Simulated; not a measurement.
# Ag5S4PCl2, LDA: a self-consistent calculation at fixed positions

Program: an electronic-structure code (development build), plane waves with its own PAW datasets. The cell matches entry 7128629 of the Crystallography Open Database, at 0.980 times its volume per atom.

## Input

Lengths are in Å, energies in eV and positions fractional. Keys for the starting density, mixing and convergence are left out.

```yaml
crystal:
  lattice:
    - [-7.38879306, 0.0, 0.0]
    - [0.0, -5.54656038, 3.12831964]
    - [0.0, 5.54656038, 3.12831964]
  atoms:
    - { symbol: Ag, position: [0.5, 0.4009, 0.4009] }
    - { symbol: Ag, position: [0.7793, 0.686, 0.0636] }
    - { symbol: Ag, position: [0.2207, 0.0636, 0.686] }
    - { symbol: Ag, position: [0.2207, 0.686, 0.0636] }
    - { symbol: Ag, position: [0.7793, 0.0636, 0.686] }
    - { symbol: S, position: [0.0, 0.4087, 0.1109] }
    - { symbol: S, position: [0.0, 0.1109, 0.4087] }
    - { symbol: P, position: [0.0, 0.4568, 0.4568] }
    - { symbol: S, position: [0.2265, 0.6448, 0.6448] }
    - { symbol: S, position: [0.7735, 0.6448, 0.6448] }
    - { symbol: Cl, position: [0.5, 0.9399, 0.2845] }
    - { symbol: Cl, position: [0.5, 0.2845, 0.9399] }
kpoints:
  mp_grid: { grid: [3, 4, 4], shift: [0.0, 0.0, 0.0] }
magnetization:
  spin_polarized: false
scf:
  occupations: { method: fermi_dirac }
  lower_state_search: "off"
hamiltonian:
  pseudopotentials: { kind: paw }
  xc: lda
basis:
  ecutwfc: 420
```

## Result

- Free energy: -43585.6595 eV per cell, -3632.1383 eV per atom (its zero depends on the PAW datasets)
- Energy extrapolated to zero smearing: -43585.6592 eV per cell
- Valence electrons: 138
- k-points at the start of the run: 14
- Spin: not polarised

Electrons near each atom are the smooth valence density's integral over a sphere (radii in Å: Ag 1.40, S 1.32, P 1.39, Cl 1.28). The spheres may overlap, only waves up to 11 Å⁻¹ are summed, and the values aren't ionic charges.

| Atom | Electrons |
|---|---|
| Ag 1 | 17.98 |
| Ag 2 | 17.99 |
| Ag 3 | 17.99 |
| Ag 4 | 17.99 |
| Ag 5 | 17.99 |
| S 6 | 5.44 |
| S 7 | 5.44 |
| P 8 | 5.54 |
| S 9 | 5.48 |
| S 10 | 5.48 |
| Cl 11 | 6.18 |
| Cl 12 | 6.18 |

Long-wave Fourier components of the smooth valence density, as its integral over the cell times exp(-iG·r), in electrons:

| h k l | d, Å | Re | Im |
|---|---|---|---|
| 1 0 0 | 7.389 | -1.15 | 0.00 |
| 0 1 -1 | 5.547 | -27.4 | 0.00 |
| 0 0 1 | 5.450 | -1.25 | 5.33 |
| 0 1 0 | 5.450 | -1.25 | 5.33 |
| 1 1 -1 | 4.436 | -16.2 | 0.00 |
| 1 -1 1 | 4.436 | -16.2 | 0.00 |
| 1 0 1 | 4.386 | 8.13 | 10.5 |
| 1 0 -1 | 4.386 | 8.13 | -10.5 |
| 1 1 0 | 4.386 | 8.13 | 10.5 |
| 1 -1 0 | 4.386 | 8.13 | -10.5 |
| 2 0 0 | 3.694 | -27.6 | 0.00 |
| 0 1 -2 | 3.183 | -55.2 | 27.5 |
| 0 2 -1 | 3.183 | -55.2 | -27.5 |
| 0 1 1 | 3.128 | -0.03 | 53.3 |

This state isn't known to be the ground state.
